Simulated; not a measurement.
# Zr4Sr4O12, a composed functional: a self-consistent calculation at fixed positions

Program: an electronic-structure code (development build), plane waves with its own PAW datasets. The cell is strained, with displaced atoms. It was generated, and needn't be a real material.

## Input

Lengths are in Å, energies in eV and positions fractional. Keys for the starting density, mixing and convergence are left out.

```yaml
crystal:
  lattice:
    - [4.028689, 4.156536, -4.129511]
    - [-4.129523, 4.153204, 4.025344]
    - [4.145274, -0.102501, 4.143595]
  atoms:
    - { symbol: Zr, position: [0.00205, 0.002615, 0.992149] }
    - { symbol: Zr, position: [0.475395, 0.488755, 0.006893] }
    - { symbol: Zr, position: [0.732391, 0.234119, 0.528475] }
    - { symbol: Zr, position: [0.259757, 0.755836, 0.495485] }
    - { symbol: Sr, position: [0.245498, 0.253367, 0.495379] }
    - { symbol: Sr, position: [0.770696, 0.76972, 0.495637] }
    - { symbol: Sr, position: [0.48747, 0.971395, 0.957159] }
    - { symbol: Sr, position: [0.99166, 0.490098, 0.01043] }
    - { symbol: O, position: [0.633967, 0.362562, 0.22669] }
    - { symbol: O, position: [0.149275, 0.896048, 0.238248] }
    - { symbol: O, position: [0.898168, 0.113908, 0.752911] }
    - { symbol: O, position: [0.406593, 0.644345, 0.748027] }
    - { symbol: O, position: [0.236023, 0.241088, 0.983328] }
    - { symbol: O, position: [0.752941, 0.747735, 0.018017] }
    - { symbol: O, position: [0.487979, 0.008676, 0.489309] }
    - { symbol: O, position: [0.998716, 0.488431, 0.526584] }
    - { symbol: O, position: [0.619119, 0.361163, 0.727228] }
    - { symbol: O, position: [0.103855, 0.858914, 0.758974] }
    - { symbol: O, position: [0.88139, 0.129964, 0.251922] }
    - { symbol: O, position: [0.382703, 0.578077, 0.260028] }
kpoints:
  mp_grid: { grid: [3, 3, 3], shift: [0.5, 0.5, 0.0] }
magnetization:
  spin_polarized: false
scf:
  occupations: { method: fermi_dirac }
  lower_state_search: "off"
hamiltonian:
  pseudopotentials: { kind: paw }
  xc: { exchange: { rpw86: 0.14, pbe: 0.86 }, correlation: pbe }
basis:
  ecutwfc: 420
```

## Result

- Free energy: -37805.9948 eV per cell, -1890.2997 eV per atom (its zero depends on the PAW datasets)
- Energy extrapolated to zero smearing: -37805.9948 eV per cell
- Valence electrons: 160
- k-points at the start of the run: 14
- Spin: not polarised

Electrons near each atom are the smooth valence density's integral over a sphere (radii in Å: Zr 1.40, Sr 1.40, O 0.95). The spheres may overlap, only waves up to 11 Å⁻¹ are summed, and the values aren't ionic charges.

| Atom | Electrons |
|---|---|
| Zr 1 | 11.10 |
| Zr 2 | 10.88 |
| Zr 3 | 10.92 |
| Zr 4 | 10.37 |
| Sr 5 | 8.00 |
| Sr 6 | 7.98 |
| Sr 7 | 8.02 |
| Sr 8 | 7.98 |
| O 9 | 5.68 |
| O 10 | 5.73 |
| O 11 | 5.83 |
| O 12 | 5.76 |
| O 13 | 5.81 |
| O 14 | 5.69 |
| O 15 | 5.81 |
| O 16 | 5.67 |
| O 17 | 5.83 |
| O 18 | 5.76 |
| O 19 | 5.71 |
| O 20 | 5.83 |

Long-wave Fourier components of the smooth valence density, as its integral over the cell times exp(-iG·r), in electrons:

| h k l | d, Å | Re | Im |
|---|---|---|---|
| 1 0 0 | 6.742 | 0.19 | -1.84 |
| 0 1 0 | 6.739 | 2.77 | -2.31 |
| 0 0 1 | 5.858 | 0.32 | 3.03 |
| 1 -1 0 | 5.768 | 2.80 | 1.27 |
| 0 1 -1 | 4.485 | -0.40 | -1.85 |
| 1 0 -1 | 4.485 | 3.35 | -1.32 |
| 1 0 1 | 4.362 | 0.86 | -0.73 |
| 0 1 1 | 4.360 | -1.56 | 3.65 |
| 1 1 0 | 4.153 | 26.8 | -0.33 |
| 1 -1 1 | 4.111 | 26.8 | -2.65 |
| 1 -1 -1 | 4.109 | 27.6 | 3.15 |
| 2 -1 0 | 3.490 | 3.14 | -2.00 |
| 1 -2 0 | 3.489 | -0.57 | -2.32 |
| 1 1 -1 | 3.445 | 0.63 | -2.78 |

This state isn't known to be the ground state.
